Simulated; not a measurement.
# Ge4Fe4Dy2, a composed functional +U: a self-consistent calculation at fixed positions

Program: an electronic-structure code (development build), plane waves with its own PAW datasets. The cell is a slab in vacuum. It was generated, and needn't be a real material.

## Input

Lengths are in Å, energies in eV and positions fractional. Keys for the starting density, mixing and convergence are left out.

```yaml
crystal:
  lattice:
    - [3.998251, 0.0, 0.0]
    - [-0.002192, -3.843081, 0.0]
    - [0.0, 0.0, 26.19236158]
  atoms:
    - { symbol: Ge, position: [0.547708, 0.543028, 0.37184615] }
    - { symbol: Ge, position: [0.044793, 0.972895, 0.56983507] }
    - { symbol: Ge, position: [0.035968, 0.98391, 0.4755376] }
    - { symbol: Ge, position: [0.537494, 0.417022, 0.67547791] }
    - { symbol: Fe, position: [0.560514, 0.017858, 0.42579171] }
    - { symbol: Fe, position: [0.031249, 0.44134, 0.62326085] }
    - { symbol: Fe, position: [0.044242, 0.504551, 0.42548072] }
    - { symbol: Fe, position: [0.525217, 0.939144, 0.62581571] }
    - { symbol: Dy, position: [0.057146, 0.055364, 0.32452209] }
    - { symbol: Dy, position: [0.542191, 0.478713, 0.52544823] }
kpoints:
  mp_grid: { grid: [5, 5, 1], shift: [0.0, 0.5, 0.0] }
magnetization:
  spin_polarized: false
scf:
  occupations: { method: fermi_dirac }
hamiltonian:
  pseudopotentials: { kind: paw }
  xc: { exchange: r2scan, correlation: pbesol }
  hubbard:
    projectors: all-electron-ortho-atomic
    sites:
      - { species: Dy, l: f, u_eff: 6.88 }
      - { species: Fe, l: d, u_eff: 1.65 }
efield:
  axis: 3
  dipole_correction: true
basis:
  ecutwfc: 500
```

## Result

- Free energy: -56430.8054 eV per cell, -5643.0805 eV per atom (its zero depends on the PAW datasets)
- Energy extrapolated to zero smearing: -56430.6391 eV per cell
- Valence electrons: 160
- k-points at the start of the run: 13
- Spin: not polarised

Electrons near each atom are the smooth valence density's integral over a sphere (radii in Å: Ge 1.40, Fe 1.40, Dy 1.40). The spheres may overlap, only waves up to 11 Å⁻¹ are summed, and the values aren't ionic charges.

| Atom | Electrons |
|---|---|
| Ge 1 | 13.34 |
| Ge 2 | 13.46 |
| Ge 3 | 13.54 |
| Ge 4 | 13.08 |
| Fe 5 | 15.93 |
| Fe 6 | 15.82 |
| Fe 7 | 15.93 |
| Fe 8 | 15.83 |
| Dy 9 | 17.94 |
| Dy 10 | 18.00 |

Eigenvalues of the Hubbard occupation matrices (for one spin):

- Fe 5 3d: 0.57 0.59 0.61 0.84 0.88
- Fe 6 3d: 0.47 0.65 0.66 0.82 0.90
- Fe 7 3d: 0.56 0.59 0.62 0.85 0.88
- Fe 8 3d: 0.42 0.65 0.70 0.81 0.90
- Dy 9 4f: 0.00 0.00 0.99 0.99 0.99 1.00 1.00
- Dy 10 4f: 0.00 0.00 0.93 0.98 0.99 0.99 1.00

Long-wave Fourier components of the smooth valence density, as its integral over the cell times exp(-iG·r), in electrons:

| h k l | d, Å | Re | Im |
|---|---|---|---|
| 0 0 1 | 26.192 | -122 | -0.25 |
| 0 0 2 | 13.096 | 38.9 | -0.27 |
| 0 0 3 | 8.731 | 26.0 | -0.87 |
| 0 0 4 | 6.548 | -38.0 | 6.40 |
| 0 0 5 | 5.239 | 13.9 | -14.1 |
| 0 0 6 | 4.365 | 6.94 | 16.6 |
| 1 0 0 | 3.998 | -0.10 | -0.22 |
| 1 0 1 | 3.953 | -4.01 | -14.6 |
| 1 0 -1 | 3.953 | 2.75 | 13.6 |
| 0 1 0 | 3.843 | 0.64 | -7.40 |
| 1 0 2 | 3.824 | 3.76 | 10.7 |
| 1 0 -2 | 3.824 | 1.54 | -7.74 |
| 0 1 1 | 3.802 | 1.06 | -9.46 |
| 0 1 -1 | 3.802 | -2.04 | 15.0 |

This state isn't known to be the ground state.
